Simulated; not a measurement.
# Ni4Nd4Ge4, r2SCAN: a self-consistent calculation at fixed positions

Program: an electronic-structure code (development build), plane waves with its own PAW datasets. The cell is a known structure type with other elements put in, at an estimated volume. It was generated, and needn't be a real material.

## Input

Lengths are in Å, energies in eV and positions fractional. Keys for the starting density, mixing and convergence are left out.

```yaml
crystal:
  lattice:
    - [6.829155, 0.0, 0.0]
    - [0.0, 4.273376, 0.0]
    - [0.0, 0.0, 7.346064]
  atoms:
    - { symbol: Ni, position: [0.199, 0.25, 0.09] }
    - { symbol: Ni, position: [0.301, 0.75, 0.59] }
    - { symbol: Ni, position: [0.699, 0.25, 0.41] }
    - { symbol: Ni, position: [0.801, 0.75, 0.91] }
    - { symbol: Nd, position: [0.0, 0.25, 0.7] }
    - { symbol: Nd, position: [0.5, 0.75, 0.2] }
    - { symbol: Nd, position: [0.5, 0.25, 0.8] }
    - { symbol: Nd, position: [0.0, 0.75, 0.3] }
    - { symbol: Ge, position: [0.301, 0.25, 0.41] }
    - { symbol: Ge, position: [0.199, 0.75, 0.91] }
    - { symbol: Ge, position: [0.801, 0.25, 0.09] }
    - { symbol: Ge, position: [0.699, 0.75, 0.59] }
kpoints:
  mp_grid: { grid: [3, 4, 3], shift: [0.0, 0.5, 0.5] }
magnetization:
  spin_polarized: false
scf:
  occupations: { method: methfessel_paxton, width: 0.0317 }
  lower_state_search: standard
hamiltonian:
  pseudopotentials: { kind: paw }
  xc: r2scan
basis:
  ecutwfc: 500
```

## Result

- Free energy: -69970.8225 eV per cell, -5830.9019 eV per atom (its zero depends on the PAW datasets)
- Energy extrapolated to zero smearing: -69970.8223 eV per cell
- Valence electrons: 184
- k-points at the start of the run: 8
- Spin: not polarised

Electrons near each atom are the smooth valence density's integral over a sphere (radii in Å: Ni 1.38, Nd 1.40, Ge 1.40). The spheres may overlap, only waves up to 11 Å⁻¹ are summed, and the values aren't ionic charges.

| Atom | Electrons |
|---|---|
| Ni 1 | 17.81 |
| Ni 2 | 17.81 |
| Ni 3 | 17.81 |
| Ni 4 | 17.81 |
| Nd 5 | 11.61 |
| Nd 6 | 11.61 |
| Nd 7 | 11.61 |
| Nd 8 | 11.61 |
| Ge 9 | 13.28 |
| Ge 10 | 13.28 |
| Ge 11 | 13.28 |
| Ge 12 | 13.28 |

Long-wave Fourier components of the smooth valence density, as its integral over the cell times exp(-iG·r), in electrons:

| h k l | d, Å | Re | Im |
|---|---|---|---|
| 1 0 1 | 5.002 | 17.3 | 0.00 |
| 1 0 -1 | 5.002 | 17.3 | 0.00 |
| 0 1 1 | 3.694 | -24.0 | 0.00 |
| 0 1 -1 | 3.694 | 24.0 | 0.00 |
| 0 0 2 | 3.673 | 17.2 | 0.00 |
| 2 0 0 | 3.415 | -49.5 | 0.00 |
| 1 1 1 | 3.249 | -12.8 | 0.00 |
| 1 1 -1 | 3.249 | -12.8 | 0.00 |
| 1 -1 1 | 3.249 | 12.8 | 0.00 |
| 1 -1 -1 | 3.249 | 12.8 | 0.00 |
| 1 0 2 | 3.235 | -13.8 | 0.00 |
| 1 0 -2 | 3.235 | 13.8 | 0.00 |
| 2 0 1 | 3.096 | -5.03 | 0.00 |
| 2 0 -1 | 3.096 | 5.03 | 0.00 |

This state isn't known to be the ground state.
